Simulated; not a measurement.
# O7Be4Te, r2SCAN: a self-consistent calculation at fixed positions

Program: an electronic-structure code (development build), plane waves with its own PAW datasets. The cell is a known structure type with other elements put in, at an estimated volume, with no exact symmetry. It was generated, and needn't be a real material.

## Input

Lengths are in Å, energies in eV and positions fractional. Keys for the starting density, mixing and convergence are left out.

```yaml
crystal:
  lattice:
    - [0.00329162, 3.85763091, 3.8630332]
    - [3.85430665, 0.00334997, 3.86297484]
    - [3.85668338, 3.85995027, 0.00097225]
  atoms:
    - { symbol: O, position: [0.763387, 0.738217, 0.751188] }
    - { symbol: O, position: [0.741882, 0.268412, 0.240285] }
    - { symbol: O, position: [0.762967, 0.248486, 0.741096] }
    - { symbol: O, position: [0.238595, 0.744327, 0.742575] }
    - { symbol: O, position: [0.257105, 0.747599, 0.259427] }
    - { symbol: O, position: [0.73871, 0.743214, 0.248453] }
    - { symbol: O, position: [0.25997, 0.23793, 0.752048] }
    - { symbol: Be, position: [0.630491, 0.626796, 0.622614] }
    - { symbol: Be, position: [0.127987, 0.615079, 0.615093] }
    - { symbol: Be, position: [0.62625, 0.631039, 0.122725] }
    - { symbol: Be, position: [0.633021, 0.11354, 0.639578] }
    - { symbol: Te, position: [0.990812, 0.009352, 0.001186] }
kpoints:
  mp_grid: { grid: [4, 4, 4], shift: [0.0, 0.0, 0.0] }
magnetization:
  spin_polarized: false
scf:
  occupations: { method: tetrahedron }
  lower_state_search: "off"
hamiltonian:
  pseudopotentials: { kind: paw }
  xc: r2scan
basis:
  ecutwfc: 500
```

## Result

- Free energy: -11357.6242 eV per cell, -946.4687 eV per atom (its zero depends on the PAW datasets)
- Valence electrons: 66
- k-points at the start of the run: 36
- Spin: not polarised

Electrons near each atom are the smooth valence density's integral over a sphere (radii in Å: O 0.95, Be 1.31, Te 1.40). The spheres may overlap, only waves up to 11 Å⁻¹ are summed, and the values aren't ionic charges.

| Atom | Electrons |
|---|---|
| O 1 | 5.96 |
| O 2 | 5.87 |
| O 3 | 5.92 |
| O 4 | 5.82 |
| O 5 | 5.86 |
| O 6 | 5.87 |
| O 7 | 5.88 |
| Be 8 | 3.79 |
| Be 9 | 4.52 |
| Be 10 | 4.70 |
| Be 11 | 3.85 |
| Te 12 | 14.94 |

Long-wave Fourier components of the smooth valence density, as the integral over the cell of the density times exp(-iG·r), in electrons:

| h k l | d, Å | Re | Im |
|---|---|---|---|
| 1 1 1 | 4.458 | 8.37 | -6.89 |
| 0 0 1 | 4.456 | 10.0 | 6.63 |
| 1 0 0 | 4.452 | 10.4 | 7.32 |
| 0 1 0 | 4.452 | 9.29 | 6.15 |
| 1 1 0 | 3.862 | 15.6 | -0.92 |
| 1 0 1 | 3.857 | 15.6 | 2.94 |
| 0 1 1 | 3.854 | 15.8 | -0.50 |
| 2 1 1 | 2.730 | 4.04 | 1.49 |
| 0 1 -1 | 2.729 | 3.98 | -1.59 |
| 1 2 1 | 2.728 | 4.25 | -1.95 |
| 1 1 2 | 2.728 | 4.16 | -0.35 |
| 1 0 -1 | 2.728 | 4.01 | -0.36 |
| 1 -1 0 | 2.724 | 4.02 | -0.32 |
| 2 2 1 | 2.329 | 7.22 | 3.46 |

This state isn't known to be the ground state.
